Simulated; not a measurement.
# Br2O2Sc2, r2SCAN: a self-consistent calculation at fixed positions

Program: an electronic-structure code (development build), plane waves with its own PAW datasets. The cell is strained, with displaced atoms. It was generated, and needn't be a real material.

## Input

Lengths are in Å, energies in eV and positions fractional. Keys for the starting density, mixing and convergence are left out.

```yaml
crystal:
  lattice:
    - [3.55047, 0.020539, -0.055824]
    - [0.022875, 3.901225, 0.049871]
    - [-0.136789, 0.109723, 8.729178]
  atoms:
    - { symbol: Br, position: [0.244211, 0.23521, 0.190649] }
    - { symbol: Br, position: [0.728858, 0.754781, 0.818938] }
    - { symbol: O, position: [0.764837, 0.790751, 0.44993] }
    - { symbol: O, position: [0.264879, 0.252774, 0.508134] }
    - { symbol: Sc, position: [0.767873, 0.293992, 0.385104] }
    - { symbol: Sc, position: [0.270342, 0.69748, 0.637873] }
kpoints:
  mp_grid: { grid: [5, 5, 2], shift: [0.5, 0.0, 0.0] }
magnetization:
  spin_polarized: false
scf:
  occupations: { method: fermi_dirac }
  lower_state_search: "off"
hamiltonian:
  pseudopotentials: { kind: paw }
  xc: r2scan
basis:
  ecutwfc: 500
```

## Result

- Free energy: -11014.4844 eV per cell, -1835.7474 eV per atom (its zero depends on the PAW datasets)
- Energy extrapolated to zero smearing: -11014.4844 eV per cell
- Valence electrons: 48
- k-points at the start of the run: 26
- Spin: not polarised

Electrons near each atom are the smooth valence density's integral over a sphere (radii in Å: Br 1.40, O 0.95, Sc 1.40). The spheres may overlap, only waves up to 11 Å⁻¹ are summed, and the values aren't ionic charges.

| Atom | Electrons |
|---|---|
| Br 1 | 6.28 |
| Br 2 | 6.32 |
| O 3 | 5.73 |
| O 4 | 5.75 |
| Sc 5 | 10.18 |
| Sc 6 | 9.77 |

Long-wave Fourier components of the smooth valence density, as the integral over the cell of the density times exp(-iG·r), in electrons:

| h k l | d, Å | Re | Im |
|---|---|---|---|
| 0 0 1 | 8.724 | -20.5 | -0.83 |
| 0 0 2 | 4.362 | 3.08 | 2.97 |
| 0 1 0 | 3.900 | -2.75 | -0.27 |
| 0 1 1 | 3.595 | -13.0 | 0.24 |
| 1 0 0 | 3.549 | -0.49 | -0.02 |
| 0 1 -1 | 3.527 | 16.7 | 2.39 |
| 1 0 -1 | 3.324 | -5.07 | 1.54 |
| 1 0 1 | 3.252 | 4.83 | -2.23 |
| 0 1 2 | 2.945 | 5.36 | -1.62 |
| 0 0 3 | 2.908 | -3.43 | -4.45 |
| 0 1 -2 | 2.871 | -4.06 | -3.31 |
| 1 0 -2 | 2.796 | 18.5 | -0.30 |
| 1 0 2 | 2.711 | -17.2 | 2.38 |
| 1 1 0 | 2.641 | -1.72 | 0.36 |

This state isn't known to be the ground state.
